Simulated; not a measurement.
# Li3CeCd2, PBE: a self-consistent calculation at fixed positions

Program: an electronic-structure code (development build), plane waves with its own PAW datasets. The cell is a known structure type with other elements put in, at an estimated volume. It was generated, and needn't be a real material.

## Input

Lengths are in Å, energies in eV and positions fractional. Keys for the starting density, mixing and convergence are left out.

```yaml
crystal:
  lattice:
    - [2.254278, 3.904521, 0.0]
    - [-2.254278, 3.904521, 0.0]
    - [0.0, 0.0, 7.205211]
  atoms:
    - { symbol: Li, position: [0.3333, 0.3334, 0.647] }
    - { symbol: Li, position: [0.6667, 0.6666, 0.353] }
    - { symbol: Li, position: [0.0, 0.0, 0.5] }
    - { symbol: Ce, position: [0.0, 0.0, 0.0] }
    - { symbol: Cd, position: [0.3333, 0.3334, 0.25328] }
    - { symbol: Cd, position: [0.6667, 0.6666, 0.74672] }
kpoints:
  mp_grid: { grid: [5, 5, 3], shift: [0.0, 0.0, 0.5] }
magnetization:
  spin_polarized: false
scf:
  occupations: { method: fermi_dirac }
  lower_state_search: "off"
hamiltonian:
  pseudopotentials: { kind: paw }
  xc: pbe
basis:
  ecutwfc: 420
```

## Result

- Free energy: -23698.9904 eV per cell, -3949.8317 eV per atom (its zero depends on the PAW datasets)
- Energy extrapolated to zero smearing: -23698.7953 eV per cell
- Valence electrons: 61
- k-points at the start of the run: 24
- Spin: not polarised

Electrons near each atom are the smooth valence density's integral over a sphere (radii in Å: Li 1.40, Ce 1.40, Cd 1.40). The spheres may overlap, only waves up to 11 Å⁻¹ are summed, and the values aren't ionic charges.

| Atom | Electrons |
|---|---|
| Li 1 | 2.77 |
| Li 2 | 2.77 |
| Li 3 | 2.64 |
| Ce 4 | 9.27 |
| Cd 5 | 18.85 |
| Cd 6 | 18.85 |

Long-wave Fourier components of the smooth valence density, as its integral over the cell times exp(-iG·r), in electrons:

| h k l | d, Å | Re | Im |
|---|---|---|---|
| 0 0 1 | 7.205 | 3.28 | 0.00 |
| 0 1 0 | 3.905 | -9.13 | 0.00 |
| 1 0 0 | 3.905 | -9.11 | 0.00 |
| 1 1 0 | 3.905 | -9.11 | 0.00 |
| 0 0 2 | 3.603 | -23.1 | 0.00 |
| 0 1 1 | 3.433 | -17.5 | 0.00 |
| 0 1 -1 | 3.433 | 27.5 | 0.00 |
| 1 0 1 | 3.433 | -17.5 | 0.00 |
| 1 0 -1 | 3.433 | 27.5 | 0.00 |
| 1 1 1 | 3.433 | 27.5 | 0.00 |
| 1 1 -1 | 3.433 | -17.5 | 0.00 |
| 0 1 2 | 2.648 | 16.0 | 0.00 |
| 0 1 -2 | 2.648 | 20.0 | 0.00 |
| 1 0 2 | 2.648 | 16.0 | 0.00 |

This state isn't known to be the ground state.
